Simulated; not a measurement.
# Co2Ge2Nd, PBEsol: a self-consistent calculation at fixed positions

Program: an electronic-structure code (development build), plane waves with its own PAW datasets. The cell is a known structure type with other elements put in, at an estimated volume. It was generated, and needn't be a real material.

## Input

Lengths are in Å, energies in eV and positions fractional. Keys for the starting density, mixing and convergence are left out.

```yaml
crystal:
  lattice:
    - [0.0, 4.182168, 0.0]
    - [4.182168, 0.0, 0.0]
    - [2.091084, 2.091084, -4.862849]
  atoms:
    - { symbol: Co, position: [0.75, 0.25, 0.5] }
    - { symbol: Co, position: [0.25, 0.75, 0.5] }
    - { symbol: Ge, position: [0.38, 0.38, 0.24] }
    - { symbol: Ge, position: [0.62, 0.62, 0.76] }
    - { symbol: Nd, position: [0.0, 0.0, 0.0] }
kpoints:
  mp_grid: { grid: [5, 5, 4], shift: [0.0, 0.0, 0.5] }
magnetization:
  spin_polarized: false
scf:
  occupations: { method: fermi_dirac, width: 0.135 }
  lower_state_search: "off"
hamiltonian:
  pseudopotentials: { kind: paw }
  xc: pbesol
basis:
  ecutwfc: 420
```

## Result

- Free energy: -25930.0831 eV per cell, -5186.0166 eV per atom (its zero depends on the PAW datasets)
- Energy extrapolated to zero smearing: -25929.5538 eV per cell
- Valence electrons: 76
- k-points at the start of the run: 30
- Spin: not polarised

Electrons near each atom are the smooth valence density's integral over a sphere (radii in Å: Co 1.39, Ge 1.40, Nd 1.40). The spheres may overlap, only waves up to 11 Å⁻¹ are summed, and the values aren't ionic charges.

| Atom | Electrons |
|---|---|
| Co 1 | 16.79 |
| Co 2 | 16.79 |
| Ge 3 | 13.38 |
| Ge 4 | 13.38 |
| Nd 5 | 11.54 |

Long-wave Fourier components of the smooth valence density, as its integral over the cell times exp(-iG·r), in electrons:

| h k l | d, Å | Re | Im |
|---|---|---|---|
| 0 0 1 | 4.863 | -18.5 | 0.00 |
| 0 1 0 | 3.842 | -7.46 | 0.00 |
| 0 1 1 | 3.842 | -7.46 | 0.00 |
| 1 0 0 | 3.842 | -7.46 | 0.00 |
| 1 0 1 | 3.842 | -7.46 | 0.00 |
| 1 1 1 | 2.957 | 0.50 | 0.00 |
| 1 -1 0 | 2.957 | 0.50 | 0.00 |
| 0 1 2 | 2.562 | 16.3 | 0.00 |
| 0 1 -1 | 2.562 | 16.3 | 0.00 |
| 1 0 2 | 2.562 | 16.3 | 0.00 |
| 1 0 -1 | 2.562 | 16.3 | 0.00 |
| 1 1 0 | 2.527 | 28.9 | 0.00 |
| 1 1 2 | 2.527 | 28.9 | 0.00 |
| 1 -1 1 | 2.527 | 28.9 | 0.00 |

This state isn't known to be the ground state.
